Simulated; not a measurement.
# Ag4Pr2, r2SCAN: a self-consistent calculation at fixed positions

Program: an electronic-structure code (development build), plane waves with its own PAW datasets. The cell is a known structure type with other elements put in, at an estimated volume. It was generated, and needn't be a real material.

## Input

Lengths are in Å, energies in eV and positions fractional. Keys for the starting density, mixing and convergence are left out.

```yaml
crystal:
  lattice:
    - [-2.39718424, 3.77437502, 4.11554065]
    - [4.79436746, 0.0, 0.0]
    - [2.39718424, 3.77437502, -4.11554065]
  atoms:
    - { symbol: Ag, position: [0.23, 0.17, 0.89] }
    - { symbol: Ag, position: [0.61, 0.17, 0.27] }
    - { symbol: Ag, position: [0.77, 0.83, 0.11] }
    - { symbol: Ag, position: [0.39, 0.83, 0.73] }
    - { symbol: Pr, position: [0.79, 0.54, 0.71] }
    - { symbol: Pr, position: [0.21, 0.46, 0.29] }
kpoints:
  mp_grid: { grid: [3, 4, 3], shift: [0.5, 0.5, 0.5] }
magnetization:
  spin_polarized: false
scf:
  occupations: { method: methfessel_paxton, width: 0.0442 }
hamiltonian:
  pseudopotentials: { kind: paw }
  xc: r2scan
basis:
  ecutwfc: 500
```

## Result

- Free energy: -44310.9987 eV per cell, -7385.1665 eV per atom (its zero depends on the PAW datasets)
- Energy extrapolated to zero smearing: -44310.9964 eV per cell
- Valence electrons: 102
- k-points at the start of the run: 18 (the crystal's symmetry wasn't imposed)
- Spin: not polarised

Electrons near each atom are the smooth valence density's integral over a sphere (radii in Å: Ag 1.40, Pr 1.40). The spheres may overlap, only waves up to 11 Å⁻¹ are summed, and the values aren't ionic charges.

| Atom | Electrons |
|---|---|
| Ag 1 | 18.14 |
| Ag 2 | 18.14 |
| Ag 3 | 18.14 |
| Ag 4 | 18.14 |
| Pr 5 | 10.31 |
| Pr 6 | 10.31 |

Long-wave Fourier components of the smooth valence density, as its integral over the cell times exp(-iG·r), in electrons:

| h k l | d, Å | Re | Im |
|---|---|---|---|
| 0 0 1 | 5.563 | 16.8 | 0.00 |
| 1 0 0 | 5.563 | -16.8 | 0.00 |
| 1 -1 -1 | 4.143 | 13.9 | 0.00 |
| 0 1 0 | 4.143 | 13.9 | 0.00 |
| 1 0 -1 | 4.115 | -18.6 | 0.00 |
| 1 0 1 | 3.774 | 28.0 | 0.00 |
| 1 -1 -2 | 2.886 | 20.3 | 0.00 |
| 2 -1 -1 | 2.886 | -20.3 | 0.00 |
| 0 1 -1 | 2.886 | 20.3 | 0.00 |
| 1 1 0 | 2.886 | -20.3 | 0.00 |
| 0 1 2 | 2.790 | 26.5 | 0.00 |
| 2 -1 0 | 2.790 | 26.5 | 0.00 |
| 1 1 1 | 2.790 | 26.5 | 0.00 |
| 1 -1 1 | 2.790 | 26.5 | 0.00 |

This state isn't known to be the ground state.
